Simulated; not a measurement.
# Mn3O8Cd2, PBE: a self-consistent calculation at fixed positions

Program: an electronic-structure code (development build), plane waves with its own PAW datasets. The cell is strained, with displaced atoms. It was generated, and needn't be a real material.

## Input

Lengths are in Å, energies in eV and positions fractional. Keys for the starting density, mixing and convergence are left out.

```yaml
crystal:
  lattice:
    - [-0.019626, 5.707169, -0.00703]
    - [5.308593, -2.871842, 0.010451]
    - [1.60941, 6.1e-05, -4.617852]
  atoms:
    - { symbol: Mn, position: [0.25647, 0.973343, 0.013275] }
    - { symbol: Mn, position: [0.777975, 0.045318, 0.004253] }
    - { symbol: O, position: [0.067571, 0.141324, 0.12059] }
    - { symbol: O, position: [0.912782, 0.820991, 0.932962] }
    - { symbol: Mn, position: [0.000311, 0.978567, 0.482832] }
    - { symbol: O, position: [0.332435, 0.213638, 0.591668] }
    - { symbol: O, position: [0.134484, 0.774331, 0.401323] }
    - { symbol: O, position: [0.6695, 0.808334, 0.400741] }
    - { symbol: O, position: [0.870693, 0.157342, 0.648871] }
    - { symbol: Cd, position: [0.726238, 0.440171, 0.329478] }
    - { symbol: Cd, position: [0.267824, 0.557478, 0.619479] }
    - { symbol: O, position: [0.597831, 0.192554, 0.094519] }
    - { symbol: O, position: [0.418079, 0.797593, 0.943191] }
kpoints:
  mp_grid: { grid: [4, 4, 4], shift: [0.5, 0.5, 0.0] }
magnetization:
  spin_polarized: false
scf:
  occupations: { method: gaussian, width: 0.04 }
  lower_state_search: "off"
hamiltonian:
  pseudopotentials: { kind: paw }
  xc: pbe
basis:
  ecutwfc: 420
```

## Result

- Free energy: -32738.0237 eV per cell, -2518.3095 eV per atom (its zero depends on the PAW datasets)
- Energy extrapolated to zero smearing: -32738.0169 eV per cell
- Valence electrons: 133
- k-points at the start of the run: 32
- Spin: not polarised

Electrons near each atom are the smooth valence density's integral over a sphere (radii in Å: Mn 1.40, O 0.95, Cd 1.40). The spheres may overlap, only waves up to 11 Å⁻¹ are summed, and the values aren't ionic charges.

| Atom | Electrons |
|---|---|
| Mn 1 | 16.24 |
| Mn 2 | 17.51 |
| O 3 | 5.98 |
| O 4 | 5.74 |
| Mn 5 | 16.60 |
| O 6 | 5.66 |
| O 7 | 5.84 |
| O 8 | 5.75 |
| O 9 | 5.80 |
| Cd 10 | 18.89 |
| Cd 11 | 19.06 |
| O 12 | 5.77 |
| O 13 | 5.65 |

Long-wave Fourier components of the smooth valence density, as its integral over the cell times exp(-iG·r), in electrons:

| h k l | d, Å | Re | Im |
|---|---|---|---|
| 0 1 0 | 5.006 | 22.1 | 1.50 |
| 1 -1 0 | 4.974 | 4.37 | 0.02 |
| 1 0 0 | 4.943 | 12.3 | 0.65 |
| 0 0 1 | 4.620 | -5.74 | -7.52 |
| 0 1 1 | 4.138 | 26.1 | -3.68 |
| 1 -1 -1 | 3.694 | 13.1 | -2.11 |
| 1 0 1 | 3.690 | 14.1 | 5.52 |
| 1 -1 1 | 3.142 | -35.5 | -1.55 |
| 1 0 -1 | 3.129 | -28.4 | 5.34 |
| 0 1 -1 | 2.947 | 31.5 | -2.83 |
| 1 -2 0 | 2.890 | 20.2 | 1.62 |
| 1 1 0 | 2.872 | 30.2 | 3.02 |
| 2 -1 0 | 2.853 | 16.9 | 3.00 |
| 1 -2 -1 | 2.837 | -38.7 | 5.25 |

This state isn't known to be the ground state.
